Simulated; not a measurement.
# IrMn, PBE with spin-orbit coupling: a self-consistent calculation at fixed positions

Program: an electronic-structure code (development build), plane waves with its own PAW datasets. The cell is a known structure type with other elements put in, at an estimated volume. It was generated, and needn't be a real material.

## Input

Lengths are in Å, energies in eV and positions fractional. Keys for the starting density, mixing and convergence are left out.

```yaml
crystal:
  lattice:
    - [2.904382, 0.0, 0.0]
    - [0.0, 2.904382, 0.0]
    - [0.0, 0.0, 2.904382]
  atoms:
    - { symbol: Ir, position: [0.5, 0.5, 0.5] }
    - { symbol: Mn, position: [0.0, 0.0, 0.0] }
kpoints:
  mp_grid: { grid: [6, 6, 6], shift: [0.0, 0.0, 0.0] }
magnetization:
  noncollinear: true
  spin_orbit: true
scf:
  occupations: { method: fermi_dirac }
hamiltonian:
  pseudopotentials: { kind: paw_fr }
  xc: pbe
basis:
  ecutwfc: 420
```

## Result

- Free energy: -15865.5384 eV per cell, -7932.7692 eV per atom (its zero depends on the PAW datasets)
- Energy extrapolated to zero smearing: -15865.4715 eV per cell
- Valence electrons: 32
- k-points at the start of the run: 20
- Spin: spinor wavefunctions, with every site's spin moment under 0.01 μB

Electrons near each atom are the smooth valence density's integral over a sphere (radii in Å: Ir 1.40, Mn 1.40). The spheres may overlap, only waves up to 11 Å⁻¹ are summed, and the values aren't ionic charges.

| Atom | Electrons |
|---|---|
| Ir 1 | 16.32 |
| Mn 2 | 15.32 |

Long-wave Fourier components of the smooth valence density, as the integral over the cell of the density times exp(-iG·r), in electrons:

| h k l | d, Å | Re | Im |
|---|---|---|---|
| 0 0 1 | 2.904 | 0.63 | 0.00 |
| 0 1 0 | 2.904 | 0.63 | 0.00 |
| 1 0 0 | 2.904 | 0.63 | 0.00 |
| 0 1 1 | 2.054 | 13.6 | 0.00 |
| 0 1 -1 | 2.054 | 13.6 | 0.00 |
| 1 0 1 | 2.054 | 13.6 | 0.00 |
| 1 0 -1 | 2.054 | 13.6 | 0.00 |
| 1 1 0 | 2.054 | 13.6 | 0.00 |
| 1 -1 0 | 2.054 | 13.6 | 0.00 |
| 1 1 1 | 1.677 | 2.18 | 0.00 |
| 1 1 -1 | 1.677 | 2.18 | 0.00 |
| 1 -1 1 | 1.677 | 2.18 | 0.00 |
| 1 -1 -1 | 1.677 | 2.18 | 0.00 |
| 0 0 2 | 1.452 | 7.49 | 0.00 |

A later search on this cell and these settings reached a state 235 meV per atom lower, so the state above isn't the ground state.
